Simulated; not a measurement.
# WCu, a composed functional: a self-consistent calculation at fixed positions

Program: an electronic-structure code (development build), plane waves with its own PAW datasets. The cell is a known structure type with other elements put in, at an estimated volume. It was generated, and needn't be a real material.

## Input

Lengths are in Å, energies in eV and positions fractional. Keys for the starting density, mixing and convergence are left out.

```yaml
crystal:
  lattice:
    - [3.087904, 0.0, 0.0]
    - [0.0, 3.087904, 0.0]
    - [0.0, 0.0, 3.087904]
  atoms:
    - { symbol: W, position: [0.5, 0.5, 0.5] }
    - { symbol: Cu, position: [0.0, 0.0, 0.0] }
kpoints:
  mp_grid: { grid: [4, 4, 4], shift: [0, 0, 0] }
magnetization:
  spin_polarized: false
scf:
  occupations: { method: fermi_dirac }
hamiltonian:
  pseudopotentials: { kind: paw }
  xc: { preset: r2scan0, exx: 0.162 }
basis:
  ecutwfc: 500
```

## Result

The hybrid ran on the mesh above. Its free energy and density were then corrected to a 6×6×6 mesh, by adding the change that an r2SCAN run showed between the two meshes.

- Free energy: -17022.7528 eV per cell, -8511.3764 eV per atom (its zero depends on the PAW datasets)
- Valence electrons: 33
- k-points at the start of the run: 10
- Spin: not polarised

Electrons near each atom are the smooth valence density's integral over a sphere (radii in Å: W 1.40, Cu 1.40). The spheres may overlap, only waves up to 11 Å⁻¹ are summed, and the values aren't ionic charges.

| Atom | Electrons |
|---|---|
| W 1 | 12.10 |
| Cu 2 | 19.09 |

Long-wave Fourier components of the smooth valence density, as its integral over the cell times exp(-iG·r), in electrons:

| h k l | d, Å | Re | Im |
|---|---|---|---|
| 0 0 1 | 3.088 | 7.29 | 0.00 |
| 0 1 0 | 3.088 | 7.29 | 0.00 |
| 1 0 0 | 3.088 | 7.29 | 0.00 |
| 0 1 1 | 2.183 | 16.7 | 0.00 |
| 0 1 -1 | 2.183 | 16.7 | 0.00 |
| 1 0 1 | 2.183 | 16.7 | 0.00 |
| 1 0 -1 | 2.183 | 16.7 | 0.00 |
| 1 1 0 | 2.183 | 16.7 | 0.00 |
| 1 -1 0 | 2.183 | 16.7 | 0.00 |
| 1 1 1 | 1.783 | 7.31 | 0.00 |
| 1 1 -1 | 1.783 | 7.31 | 0.00 |
| 1 -1 1 | 1.783 | 7.31 | 0.00 |
| 1 -1 -1 | 1.783 | 7.31 | 0.00 |
| 0 0 2 | 1.544 | 11.1 | 0.00 |

This state isn't known to be the ground state.
